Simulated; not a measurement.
# Ho2Au2Ge2, PBE: a self-consistent calculation at fixed positions

Program: an electronic-structure code (development build), plane waves with its own PAW datasets. The cell is disordered. It was generated, and needn't be a real material.

## Input

Lengths are in Å, energies in eV and positions fractional. Keys for the starting density, mixing and convergence are left out.

```yaml
crystal:
  lattice:
    - [4.754984, -0.366572, 0.087399]
    - [-1.379978, 5.441063, -0.233083]
    - [0.309208, -2.072367, 5.481674]
  atoms:
    - { symbol: Ho, position: [0.957881, 0.247137, 0.417023] }
    - { symbol: Ho, position: [0.649153, 0.582673, 0.226241] }
    - { symbol: Au, position: [0.092624, 0.322641, 0.926572] }
    - { symbol: Au, position: [0.800166, 0.766309, 0.767084] }
    - { symbol: Ge, position: [0.320687, 0.967481, 0.513774] }
    - { symbol: Ge, position: [0.395518, 0.899647, 0.067974] }
kpoints:
  mp_grid: { grid: [4, 4, 4], shift: [0.5, 0.0, 0.5] }
magnetization:
  spin_polarized: false
scf:
  occupations: { method: fermi_dirac }
  lower_state_search: "off"
hamiltonian:
  pseudopotentials: { kind: paw }
  xc: pbe
basis:
  ecutwfc: 420
```

## Result

- Free energy: -57524.6209 eV per cell, -9587.4368 eV per atom (its zero depends on the PAW datasets)
- Energy extrapolated to zero smearing: -57523.9471 eV per cell
- Valence electrons: 108
- k-points at the start of the run: 32
- Spin: not polarised

Electrons near each atom are the smooth valence density's integral over a sphere (radii in Å: Ho 1.40, Au 1.40, Ge 1.40). The spheres may overlap, only waves up to 11 Å⁻¹ are summed, and the values aren't ionic charges.

| Atom | Electrons |
|---|---|
| Ho 1 | 19.00 |
| Ho 2 | 19.01 |
| Au 3 | 17.86 |
| Au 4 | 17.85 |
| Ge 5 | 12.90 |
| Ge 6 | 12.89 |

Long-wave Fourier components of the smooth valence density, as its integral over the cell times exp(-iG·r), in electrons:

| h k l | d, Å | Re | Im |
|---|---|---|---|
| 0 0 1 | 5.391 | 2.36 | -7.18 |
| 0 1 0 | 4.913 | 1.27 | 2.29 |
| 0 1 -1 | 4.623 | -4.72 | -0.84 |
| 1 0 0 | 4.516 | 9.44 | 6.48 |
| 1 -1 0 | 3.994 | 8.64 | 11.0 |
| 1 -1 1 | 3.759 | 3.78 | 12.4 |
| 1 0 -1 | 3.521 | -9.20 | -16.8 |
| 1 0 1 | 3.406 | -3.75 | 10.2 |
| 0 1 1 | 3.088 | -14.0 | 15.9 |
| 1 1 0 | 2.908 | -20.0 | -45.6 |
| 1 1 -1 | 2.877 | 11.4 | 22.3 |
| 0 1 -2 | 2.875 | -2.41 | -17.1 |
| 1 -1 -1 | 2.847 | 4.99 | 0.46 |
| 0 0 2 | 2.696 | 5.25 | 9.34 |

This state isn't known to be the ground state.
